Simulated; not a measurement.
# S4Rb4Mn2, PBE +U: a self-consistent calculation at fixed positions

Program: an electronic-structure code (development build), plane waves with its own PAW datasets. The cell is a slab in vacuum. It was generated, and needn't be a real material.

## Input

Lengths are in Å, energies in eV and positions fractional. Keys for the starting density, mixing and convergence are left out.

```yaml
crystal:
  lattice:
    - [7.968746, 0.0, 0.0]
    - [-2.416733, 5.67261, 0.0]
    - [0.0, 0.0, 21.96968496]
  atoms:
    - { symbol: S, position: [0.206181, 0.095152, 0.61310324] }
    - { symbol: S, position: [0.35341, 0.222425, 0.4626383] }
    - { symbol: S, position: [0.528293, 0.754607, 0.56122506] }
    - { symbol: S, position: [0.037284, 0.472123, 0.5174082] }
    - { symbol: Rb, position: [0.655236, 0.32796, 0.59493497] }
    - { symbol: Rb, position: [0.885082, 0.959626, 0.48316655] }
    - { symbol: Rb, position: [0.776393, 0.388407, 0.38689676] }
    - { symbol: Rb, position: [0.371942, 0.65485, 0.40022152] }
    - { symbol: Mn, position: [0.266709, 0.381989, 0.54223963] }
    - { symbol: Mn, position: [0.303455, 0.894299, 0.53794584] }
  symmetry: { detect: false, time_reversal: true }
kpoints:
  mp_grid: { grid: [3, 3, 1], shift: [0.5, 0.0, 0.0] }
magnetization:
  spin_polarized: true
scf:
  occupations: { method: gaussian, width: 0.0198 }
  lower_state_search: "off"
hamiltonian:
  pseudopotentials: { kind: paw }
  xc: pbe
  hubbard:
    projectors: all-electron-ortho-atomic
    sites: [{ species: Mn, l: d, u_eff: 3.07 }]
efield:
  axis: 3
  dipole_correction: true
  amplitude: -0.119
basis:
  ecutwfc: 420
```

## Result

- Free energy: -24479.6708 eV per cell, -2447.9671 eV per atom (its zero depends on the PAW datasets)
- Energy extrapolated to zero smearing: -24479.6701 eV per cell
- Valence electrons: 90
- k-points at the start of the run: 5
- Spin: collinear
- Total spin moment of the cell: about 0.7 μB

Electrons near each atom are the smooth valence density's integral over a sphere (radii in Å: S 1.32, Rb 1.40, Mn 1.40). The spheres may overlap, only waves up to 11 Å⁻¹ are summed, and the values aren't ionic charges. The spin moments are the program's own, from other spheres that don't overlap.

| Atom | Electrons | Spin moment, μB |
|---|---|---|
| S 1 | 5.35 | 0.08 |
| S 2 | 5.40 | 0.04 |
| S 3 | 5.37 | 0.03 |
| S 4 | 5.42 | 0.02 |
| Rb 5 | 7.47 | 0.00 |
| Rb 6 | 7.49 | 0.00 |
| Rb 7 | 7.44 | 0.00 |
| Rb 8 | 7.47 | 0.00 |
| Mn 9 | 14.61 | -3.64 |
| Mn 10 | 14.12 | 4.08 |

Long-wave Fourier components of the smooth valence density, as its integral over the cell times exp(-iG·r), in electrons:

| h k l | d, Å | Re | Im |
|---|---|---|---|
| 0 0 1 | 21.970 | -80.4 | 6.10 |
| 0 0 2 | 10.985 | 56.2 | -12.4 |
| 1 0 0 | 7.331 | -10.4 | -23.5 |
| 0 0 3 | 7.323 | -28.1 | 18.1 |
| 1 0 1 | 6.954 | 16.2 | 21.2 |
| 1 0 -1 | 6.954 | 1.20 | 24.9 |
| 1 0 2 | 6.098 | -16.8 | -17.7 |
| 1 0 -2 | 6.098 | 8.58 | -25.0 |
| 1 -1 0 | 5.695 | -1.40 | 1.01 |
| 0 1 0 | 5.673 | -4.69 | -7.48 |
| 1 -1 1 | 5.513 | 3.75 | 0.96 |
| 1 -1 -1 | 5.513 | -2.73 | -5.36 |
| 0 1 1 | 5.492 | 6.39 | 10.8 |
| 0 1 -1 | 5.492 | -0.09 | 0.88 |

This state isn't known to be the ground state.
